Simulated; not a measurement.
# Cu4Ge2O8, PBE +U: a self-consistent calculation at fixed positions

Program: an electronic-structure code (development build), plane waves with its own PAW datasets. The cell is a known structure type with other elements put in, at an estimated volume. It was generated, and needn't be a real material.

## Input

Lengths are in Å, energies in eV and positions fractional. Keys for the starting density, mixing and convergence are left out.

```yaml
crystal:
  lattice:
    - [0.0, 4.16847354, 4.16847354]
    - [4.16847354, 0.0, 4.16847354]
    - [4.16847354, 4.16847354, 0.0]
  atoms:
    - { symbol: Cu, position: [0.5, 0.5, 0.5], spin: 1.0 }
    - { symbol: Cu, position: [0.0, 0.5, 0.5], spin: 1.0 }
    - { symbol: Cu, position: [0.5, 0.5, 0.0], spin: 1.0 }
    - { symbol: Cu, position: [0.5, 0.0, 0.5], spin: 1.0 }
    - { symbol: Ge, position: [0.125, 0.125, 0.125] }
    - { symbol: Ge, position: [0.875, 0.875, 0.875] }
    - { symbol: O, position: [0.2434, 0.2434, 0.2434] }
    - { symbol: O, position: [0.2302, 0.7566, 0.7566] }
    - { symbol: O, position: [0.2434, 0.2434, 0.7698] }
    - { symbol: O, position: [0.7566, 0.2302, 0.7566] }
    - { symbol: O, position: [0.7698, 0.2434, 0.2434] }
    - { symbol: O, position: [0.7566, 0.7566, 0.7566] }
    - { symbol: O, position: [0.2434, 0.7698, 0.2434] }
    - { symbol: O, position: [0.7566, 0.7566, 0.2302] }
kpoints:
  mp_grid: { grid: [4, 4, 4], shift: [0.0, 0.0, 0.0] }
magnetization:
  spin_polarized: true
scf:
  occupations: { method: fermi_dirac }
hamiltonian:
  pseudopotentials: { kind: paw }
  xc: pbe
  hubbard:
    projectors: all-electron-ortho-atomic
    sites: [{ species: Cu, l: d, u_eff: 2.81 }]
basis:
  ecutwfc: 420
```

## Result

- Free energy: -39619.2057 eV per cell, -2829.9433 eV per atom (its zero depends on the PAW datasets)
- Energy extrapolated to zero smearing: -39619.1092 eV per cell
- Valence electrons: 152
- k-points at the start of the run: 36 (the crystal's symmetry wasn't imposed)
- Spin: collinear
- Total spin moment of the cell: about 4.0 μB

Electrons near each atom are the smooth valence density's integral over a sphere (radii in Å: Cu 1.40, Ge 1.40, O 0.95). The spheres may overlap, only waves up to 11 Å⁻¹ are summed, and the values aren't ionic charges. The spin moments are the program's own, from other spheres that don't overlap.

| Atom | Electrons | Spin moment, μB |
|---|---|---|
| Cu 1 | 18.48 | 0.60 |
| Cu 2 | 18.48 | 0.60 |
| Cu 3 | 18.48 | 0.60 |
| Cu 4 | 18.48 | 0.60 |
| Ge 5 | 15.45 | 0.00 |
| Ge 6 | 15.45 | 0.00 |
| O 7 | 5.75 | 0.17 |
| O 8 | 5.75 | 0.17 |
| O 9 | 5.75 | 0.17 |
| O 10 | 5.75 | 0.17 |
| O 11 | 5.75 | 0.17 |
| O 12 | 5.75 | 0.17 |
| O 13 | 5.75 | 0.17 |
| O 14 | 5.75 | 0.17 |

Long-wave Fourier components of the smooth valence density, as the integral over the cell of the density times exp(-iG·r), in electrons:

| h k l | d, Å | Re | Im |
|---|---|---|---|
| 0 0 1 | 4.813 | -14.5 | 0.00 |
| 0 1 0 | 4.813 | -14.5 | 0.00 |
| 1 0 0 | 4.813 | -14.5 | 0.00 |
| 1 1 1 | 4.813 | 14.5 | 0.00 |
| 0 1 -1 | 2.948 | 18.9 | 0.00 |
| 1 0 -1 | 2.948 | 18.9 | 0.00 |
| 1 1 2 | 2.948 | -18.9 | 0.00 |
| 1 2 1 | 2.948 | -18.9 | 0.00 |
| 1 -1 0 | 2.948 | 18.9 | 0.00 |
| 2 1 1 | 2.948 | -18.9 | 0.00 |
| 0 1 2 | 2.514 | -39.4 | 0.00 |
| 0 2 1 | 2.514 | -39.4 | 0.00 |
| 1 0 2 | 2.514 | -39.4 | 0.00 |
| 1 1 -1 | 2.514 | 39.3 | 0.00 |

This state isn't known to be the ground state.
